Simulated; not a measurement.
# PtCoF6, r2SCAN: a self-consistent calculation at fixed positions

Program: an electronic-structure code (development build), plane waves with its own PAW datasets. The cell matches entry 1536613 of the Crystallography Open Database, at 1.037 times its volume per atom.

## Input

Lengths are in Å, energies in eV and positions fractional. Keys for the starting density, mixing and convergence are left out.

```yaml
crystal:
  lattice:
    - [2.53025842, 1.46084976, 4.6590458]
    - [-2.53025842, 1.46084976, 4.6590458]
    - [0.0, -2.9216894, 4.6590458]
  atoms:
    - { symbol: Pt, position: [0.0, 0.0, 0.0] }
    - { symbol: Co, position: [0.5, 0.5, 0.5] }
    - { symbol: F, position: [0.236, 0.64, 0.875] }
    - { symbol: F, position: [0.875, 0.236, 0.64] }
    - { symbol: F, position: [0.64, 0.875, 0.236] }
    - { symbol: F, position: [0.764, 0.36, 0.125] }
    - { symbol: F, position: [0.125, 0.764, 0.36] }
    - { symbol: F, position: [0.36, 0.125, 0.764] }
kpoints:
  mp_grid: { grid: [4, 4, 4], shift: [0.5, 0.5, 0.5] }
magnetization:
  spin_polarized: true
scf:
  occupations: { method: fermi_dirac }
hamiltonian:
  pseudopotentials: { kind: paw }
  xc: r2scan
basis:
  ecutwfc: 500
```

## Result

- Free energy: -22523.9830 eV per cell, -2815.4979 eV per atom (its zero depends on the PAW datasets)
- Energy extrapolated to zero smearing: -22523.9829 eV per cell
- Valence electrons: 77
- k-points at the start of the run: 12
- Spin: collinear
- Total spin moment of the cell: about 3.0 μB

Electrons near each atom are the smooth valence density's integral over a sphere (radii in Å: Pt 1.40, Co 1.39, F 0.96). The spheres may overlap, only waves up to 11 Å⁻¹ are summed, and the values aren't ionic charges. The spin moments are the program's own, from other spheres that don't overlap.

| Atom | Electrons | Spin moment, μB |
|---|---|---|
| Pt 1 | 17.80 | 0.03 |
| Co 2 | 16.43 | 2.60 |
| F 3 | 6.78 | 0.03 |
| F 4 | 6.78 | 0.03 |
| F 5 | 6.78 | 0.03 |
| F 6 | 6.78 | 0.03 |
| F 7 | 6.78 | 0.03 |
| F 8 | 6.78 | 0.03 |

Long-wave Fourier components of the smooth valence density, as its integral over the cell times exp(-iG·r), in electrons:

| h k l | d, Å | Re | Im |
|---|---|---|---|
| 1 1 1 | 4.659 | -0.26 | 0.00 |
| 0 1 0 | 4.182 | 1.19 | 0.00 |
| 1 0 0 | 4.182 | 1.19 | 0.00 |
| 0 0 1 | 4.182 | 1.19 | 0.00 |
| 0 1 1 | 3.713 | 31.5 | 0.00 |
| 1 0 1 | 3.713 | 31.5 | 0.00 |
| 1 1 0 | 3.713 | 31.5 | 0.00 |
| 1 2 1 | 2.732 | 16.5 | 0.00 |
| 2 1 1 | 2.732 | 16.5 | 0.00 |
| 1 1 2 | 2.732 | 16.5 | 0.00 |
| 0 1 -1 | 2.530 | 6.76 | 0.00 |
| 1 0 -1 | 2.530 | 6.76 | 0.00 |
| 1 -1 0 | 2.530 | 6.76 | 0.00 |
| 2 2 1 | 2.357 | -4.05 | 0.00 |

This state isn't known to be the ground state.
